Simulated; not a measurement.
# LaSi2Pd2, PBE: a self-consistent calculation at fixed positions

Program: an electronic-structure code (development build), plane waves with its own PAW datasets. The cell is a known structure type with other elements put in, then strained and with its atoms displaced. It was generated, and needn't be a real material.

## Input

Lengths are in Å, energies in eV and positions fractional. Keys for the starting density, mixing and convergence are left out.

```yaml
crystal:
  lattice:
    - [-0.069529, 4.128771, -0.003291]
    - [4.103081, -0.069529, -0.023783]
    - [2.046608, 2.033749, -5.10561]
  atoms:
    - { symbol: La, position: [0.958052, 0.988199, 0.984781] }
    - { symbol: Si, position: [0.35199, 0.369378, 0.241086] }
    - { symbol: Si, position: [0.61729, 0.645545, 0.738391] }
    - { symbol: Pd, position: [0.720851, 0.211386, 0.522205] }
    - { symbol: Pd, position: [0.284793, 0.727934, 0.522526] }
kpoints:
  mp_grid: { grid: [5, 5, 4], shift: [0.0, 0.0, 0.5] }
magnetization:
  spin_polarized: false
scf:
  occupations: { method: fermi_dirac }
  lower_state_search: "off"
hamiltonian:
  pseudopotentials: { kind: paw }
  xc: pbe
basis:
  ecutwfc: 420
```

## Result

- Free energy: -21470.7138 eV per cell, -4294.1428 eV per atom (its zero depends on the PAW datasets)
- Energy extrapolated to zero smearing: -21470.6663 eV per cell
- Valence electrons: 55
- k-points at the start of the run: 50
- Spin: not polarised

Electrons near each atom are the smooth valence density's integral over a sphere (radii in Å: La 1.40, Si 1.40, Pd 1.40). The spheres may overlap, only waves up to 11 Å⁻¹ are summed, and the values aren't ionic charges.

| Atom | Electrons |
|---|---|
| La 1 | 8.31 |
| Si 2 | 3.54 |
| Si 3 | 4.25 |
| Pd 4 | 17.73 |
| Pd 5 | 17.74 |

Long-wave Fourier components of the smooth valence density, as the integral over the cell of the density times exp(-iG·r), in electrons:

| h k l | d, Å | Re | Im |
|---|---|---|---|
| 0 0 1 | 5.092 | -22.9 | 5.02 |
| 1 0 1 | 3.827 | 8.07 | 0.72 |
| 1 0 0 | 3.822 | -2.45 | 1.37 |
| 0 1 1 | 3.820 | 1.34 | 0.85 |
| 0 1 0 | 3.789 | 4.67 | 0.81 |
| 1 -1 0 | 2.959 | -16.4 | 5.82 |
| 1 1 1 | 2.861 | -16.6 | 1.03 |
| 0 1 2 | 2.630 | 4.99 | 0.78 |
| 1 0 2 | 2.624 | -0.33 | 2.82 |
| 1 0 -1 | 2.619 | 8.08 | 1.07 |
| 0 1 -1 | 2.600 | 2.99 | -0.54 |
| 1 -1 -1 | 2.567 | 22.9 | -1.14 |
| 1 -1 1 | 2.551 | 21.3 | -6.05 |
| 0 0 2 | 2.546 | 20.8 | -5.24 |

This state isn't known to be the ground state.
